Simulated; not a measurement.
# Br2O2Sc2, PBE with spin-orbit coupling: a self-consistent calculation at fixed positions

Program: an electronic-structure code (development build), plane waves with its own PAW datasets. The cell is strained, with displaced atoms. It was generated, and needn't be a real material.

## Input

Lengths are in Å, energies in eV and positions fractional. Keys for the starting density, mixing and convergence are left out.

```yaml
crystal:
  lattice:
    - [3.532748, 0.005943, -0.00811]
    - [0.006619, 3.908692, -0.006078]
    - [-0.019871, -0.013372, 8.623674]
  atoms:
    - { symbol: Br, position: [0.270536, 0.271497, 0.157543] }
    - { symbol: Br, position: [0.733057, 0.736071, 0.83089] }
    - { symbol: O, position: [0.748729, 0.787321, 0.469776] }
    - { symbol: O, position: [0.226698, 0.248669, 0.530351] }
    - { symbol: Sc, position: [0.760537, 0.283661, 0.401498] }
    - { symbol: Sc, position: [0.242211, 0.746006, 0.599987] }
kpoints:
  mp_grid: { grid: [5, 5, 2], shift: [0.0, 0.5, 0.0] }
magnetization:
  noncollinear: true
  spin_orbit: true
scf:
  occupations: { method: gaussian, width: 0.1357 }
hamiltonian:
  pseudopotentials: { kind: paw_fr }
  xc: pbe
basis:
  ecutwfc: 420
```

## Result

- Free energy: -10985.0063 eV per cell, -1830.8344 eV per atom (its zero depends on the PAW datasets)
- Energy extrapolated to zero smearing: -10985.0063 eV per cell
- Valence electrons: 48
- k-points at the start of the run: 26
- Spin: spinor wavefunctions, with every site's spin moment under 0.01 μB

Electrons near each atom are the smooth valence density's integral over a sphere (radii in Å: Br 1.40, O 0.95, Sc 1.40). The spheres may overlap, only waves up to 11 Å⁻¹ are summed, and the values aren't ionic charges.

| Atom | Electrons |
|---|---|
| Br 1 | 6.09 |
| Br 2 | 6.12 |
| O 3 | 5.79 |
| O 4 | 5.80 |
| Sc 5 | 10.05 |
| Sc 6 | 10.04 |

Long-wave Fourier components of the smooth valence density, as the integral over the cell of the density times exp(-iG·r), in electrons:

| h k l | d, Å | Re | Im |
|---|---|---|---|
| 0 0 1 | 8.624 | -21.1 | 0.30 |
| 0 0 2 | 4.312 | 10.6 | -0.40 |
| 0 1 0 | 3.909 | -1.47 | 0.06 |
| 0 1 -1 | 3.564 | 12.6 | -0.87 |
| 0 1 1 | 3.556 | -13.0 | 0.50 |
| 1 0 0 | 3.533 | 0.62 | 0.06 |
| 1 0 -1 | 3.274 | -5.56 | -0.42 |
| 1 0 1 | 3.264 | 2.19 | -0.16 |
| 0 1 -2 | 2.900 | -2.86 | 0.04 |
| 0 1 2 | 2.891 | 4.46 | -1.08 |
| 0 0 3 | 2.874 | -9.21 | -0.62 |
| 1 0 -2 | 2.739 | 19.4 | -0.06 |
| 1 0 2 | 2.727 | -17.1 | -0.25 |
| 1 1 0 | 2.625 | -1.33 | -0.69 |

This state isn't known to be the ground state.
